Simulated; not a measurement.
# N5Er5, r2SCAN: a self-consistent calculation at fixed positions

Program: an electronic-structure code (development build), plane waves with its own PAW datasets. The cell is a slab in vacuum. It was generated, and needn't be a real material.

## Input

Lengths are in Å, energies in eV and positions fractional. Keys for the starting density, mixing and convergence are left out.

```yaml
crystal:
  lattice:
    - [3.492225, 0.0, 0.0]
    - [1.686719, -2.986678, 0.0]
    - [0.0, 0.0, 29.347507]
  atoms:
    - { symbol: "N", position: [0.639723, 0.504202, 0.028148] }
    - { symbol: "N", position: [0.016673, 0.819625, 0.1114] }
    - { symbol: "N", position: [0.364446, 0.199463, 0.212329] }
    - { symbol: "N", position: [0.723435, 0.563958, 0.304935] }
    - { symbol: "N", position: [0.056418, 0.876908, 0.390232] }
    - { symbol: Er, position: [0.287979, 0.26741, 0.074344] }
    - { symbol: Er, position: [0.56087, 0.589108, 0.15637] }
    - { symbol: Er, position: [0.957191, 0.944087, 0.256281] }
    - { symbol: Er, position: [0.414975, 0.146725, 0.352808] }
    - { symbol: Er, position: [0.669277, 0.506337, 0.443418] }
kpoints:
  mp_grid: { grid: [6, 6, 1], shift: [0.5, 0.0, 0.0] }
magnetization:
  spin_polarized: false
scf:
  occupations: { method: fermi_dirac, width: 0.0663 }
  lower_state_search: standard
hamiltonian:
  pseudopotentials: { kind: paw }
  xc: r2scan
basis:
  ecutwfc: 500
```

## Result

- Free energy: -62415.2555 eV per cell, -6241.5256 eV per atom (its zero depends on the PAW datasets)
- Energy extrapolated to zero smearing: -62414.8167 eV per cell
- Valence electrons: 135
- k-points at the start of the run: 18
- Spin: not polarised

Electrons near each atom are the smooth valence density's integral over a sphere (radii in Å: N 1.02, Er 1.40). The spheres may overlap, only waves up to 11 Å⁻¹ are summed, and the values aren't ionic charges.

| Atom | Electrons |
|---|---|
| N 1 | 4.44 |
| N 2 | 5.05 |
| N 3 | 4.81 |
| N 4 | 4.83 |
| N 5 | 4.89 |
| Er 6 | 20.43 |
| Er 7 | 20.20 |
| Er 8 | 20.13 |
| Er 9 | 20.28 |
| Er 10 | 20.04 |

Long-wave Fourier components of the smooth valence density, as its integral over the cell times exp(-iG·r), in electrons:

| h k l | d, Å | Re | Im |
|---|---|---|---|
| 0 0 1 | 29.348 | 1.54 | -91.7 |
| 0 0 2 | 14.674 | -8.36 | -1.49 |
| 0 0 3 | 9.783 | 0.11 | -34.3 |
| 0 0 4 | 7.337 | -16.0 | -2.54 |
| 0 0 5 | 5.870 | -4.81 | -15.0 |
| 0 0 6 | 4.891 | -15.4 | 4.19 |
| 0 0 7 | 4.192 | -1.05 | -3.55 |
| 0 0 8 | 3.668 | -5.03 | 5.51 |
| 0 0 9 | 3.261 | -0.23 | -19.6 |
| 1 0 0 | 3.041 | -20.9 | 2.32 |
| 1 0 1 | 3.025 | 1.40 | -5.74 |
| 1 0 -1 | 3.025 | 0.04 | -25.9 |
| 1 1 0 | 2.989 | 2.89 | -6.04 |
| 0 1 0 | 2.987 | -7.48 | -8.83 |

This state isn't known to be the ground state.
